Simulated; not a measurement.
# Al2CdGeTe4, PBE with spin-orbit coupling: a self-consistent calculation at fixed positions

Program: an electronic-structure code (development build), plane waves with its own PAW datasets. The cell is a known structure type with other elements put in, then strained and with its atoms displaced. It was generated, and needn't be a real material.

## Input

Lengths are in Å, energies in eV and positions fractional. Keys for the starting density, mixing and convergence are left out.

```yaml
crystal:
  lattice:
    - [-4.02863, 3.876104, 3.410556]
    - [3.93605, -3.876923, 3.301876]
    - [3.952209, 3.800502, -3.411526]
  atoms:
    - { symbol: Al, position: [0.463233, 0.947707, 0.478301] }
    - { symbol: Al, position: [0.988532, 0.483088, 0.49271] }
    - { symbol: Cd, position: [0.489219, 0.478745, 0.979788] }
    - { symbol: Ge, position: [0.984388, 0.016874, 0.977787] }
    - { symbol: Te, position: [0.965201, 0.958649, 0.334556] }
    - { symbol: Te, position: [0.054859, 0.411015, 0.99758] }
    - { symbol: Te, position: [0.618015, 0.640772, 0.682114] }
    - { symbol: Te, position: [0.380519, 0.021056, 0.989935] }
kpoints:
  mp_grid: { grid: [4, 4, 4], shift: [0.0, 0.0, 0.5] }
magnetization:
  noncollinear: true
  spin_orbit: true
scf:
  occupations: { method: fermi_dirac, width: 0.0104 }
hamiltonian:
  pseudopotentials: { kind: paw_fr }
  xc: pbe
basis:
  ecutwfc: 420
```

## Result

- Free energy: -41554.7080 eV per cell, -5194.3385 eV per atom (its zero depends on the PAW datasets)
- Energy extrapolated to zero smearing: -41554.7078 eV per cell
- Valence electrons: 104
- k-points at the start of the run: 32
- Spin: spinor wavefunctions, with every site's spin moment under 0.01 μB

Electrons near each atom are the smooth valence density's integral over a sphere (radii in Å: Al 1.40, Cd 1.40, Ge 1.40, Te 1.40). The spheres may overlap, only waves up to 11 Å⁻¹ are summed, and the values aren't ionic charges.

| Atom | Electrons |
|---|---|
| Al 1 | 1.70 |
| Al 2 | 1.65 |
| Cd 3 | 18.94 |
| Ge 4 | 13.75 |
| Te 5 | 14.23 |
| Te 6 | 14.29 |
| Te 7 | 14.47 |
| Te 8 | 14.19 |

Long-wave Fourier components of the smooth valence density, as its integral over the cell times exp(-iG·r), in electrons:

| h k l | d, Å | Re | Im |
|---|---|---|---|
| 1 -1 0 | 5.555 | 35.7 | 3.07 |
| 0 0 1 | 5.447 | 40.1 | 5.24 |
| 1 0 -1 | 5.182 | 0.08 | 2.43 |
| 0 1 -1 | 5.054 | -0.54 | -0.01 |
| 1 0 0 | 5.050 | 0.68 | -1.88 |
| 0 1 0 | 5.042 | 1.08 | 1.57 |
| 1 -1 -1 | 3.942 | 5.04 | -2.76 |
| 1 -1 1 | 3.838 | 1.79 | 4.26 |
| 1 1 -1 | 3.355 | -11.1 | 2.75 |
| 2 -1 -1 | 3.160 | -4.94 | 35.1 |
| 1 0 -2 | 3.120 | -5.70 | -27.5 |
| 2 -1 0 | 3.103 | -6.51 | 29.0 |
| 1 -2 0 | 3.097 | -3.88 | -23.1 |
| 1 -2 1 | 3.073 | -5.70 | -20.5 |

This state isn't known to be the ground state.
